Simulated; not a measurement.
# Ni2NbBr6, PBE0: a self-consistent calculation at fixed positions

Program: an electronic-structure code (development build), plane waves with its own PAW datasets. The cell is a known structure type with other elements put in, at an estimated volume. It was generated, and needn't be a real material.

## Input

Lengths are in Å, energies in eV and positions fractional. Keys for the starting density, mixing and convergence are left out.

```yaml
crystal:
  lattice:
    - [0.0, 5.211221, 5.211221]
    - [5.211221, 0.0, 5.211221]
    - [5.211221, 5.211221, 0.0]
  atoms:
    - { symbol: Ni, position: [0.25, 0.25, 0.25] }
    - { symbol: Ni, position: [0.75, 0.75, 0.75] }
    - { symbol: Nb, position: [0.5, 0.5, 0.5] }
    - { symbol: Br, position: [0.2893, 0.7107, 0.2893] }
    - { symbol: Br, position: [0.2893, 0.7107, 0.7107] }
    - { symbol: Br, position: [0.7107, 0.2893, 0.7107] }
    - { symbol: Br, position: [0.7107, 0.2893, 0.2893] }
    - { symbol: Br, position: [0.2893, 0.2893, 0.7107] }
    - { symbol: Br, position: [0.7107, 0.7107, 0.2893] }
kpoints:
  mp_grid: { grid: [2, 2, 2], shift: [0, 0, 0] }
magnetization:
  spin_polarized: false
scf:
  occupations: { method: fermi_dirac }
hamiltonian:
  pseudopotentials: { kind: paw }
  xc: pbe0
total_charge: -1
basis:
  ecutwfc: 420
```

## Result

The hybrid ran on the mesh above. Its free energy and density were then corrected to a 3×3×3 mesh, by adding the change that a PBE run showed between the two meshes.

- Free energy: -32925.8178 eV per cell, -3658.4242 eV per atom (its zero depends on the PAW datasets)
- Valence electrons: 92
- k-points at the start of the run: 3
- Spin: not polarised

Electrons near each atom are the smooth valence density's integral over a sphere (radii in Å: Ni 1.38, Nb 1.40, Br 1.40). The spheres may overlap, only waves up to 11 Å⁻¹ are summed, and the values aren't ionic charges.

| Atom | Electrons |
|---|---|
| Ni 1 | 16.98 |
| Ni 2 | 16.98 |
| Nb 3 | 12.94 |
| Br 4 | 6.48 |
| Br 5 | 6.48 |
| Br 6 | 6.48 |
| Br 7 | 6.48 |
| Br 8 | 6.48 |
| Br 9 | 6.48 |

Long-wave Fourier components of the smooth valence density, as its integral over the cell times exp(-iG·r), in electrons:

| h k l | d, Å | Re | Im |
|---|---|---|---|
| 0 1 0 | 6.017 | -19.0 | 0.00 |
| 1 0 0 | 6.017 | -19.0 | 0.00 |
| 0 0 1 | 6.017 | -19.0 | 0.00 |
| 1 1 1 | 6.017 | -19.0 | 0.00 |
| 0 1 1 | 5.211 | -10.6 | 0.00 |
| 1 0 1 | 5.211 | -10.6 | 0.00 |
| 1 1 0 | 5.211 | -10.6 | 0.00 |
| 1 -1 0 | 3.685 | 32.0 | 0.00 |
| 1 2 1 | 3.685 | 32.0 | 0.00 |
| 2 1 1 | 3.685 | 32.0 | 0.00 |
| 0 1 -1 | 3.685 | 32.0 | 0.00 |
| 1 0 -1 | 3.685 | 32.0 | 0.00 |
| 1 1 2 | 3.685 | 32.0 | 0.00 |
| 0 2 1 | 3.143 | -5.95 | 0.00 |

This state isn't known to be the ground state.
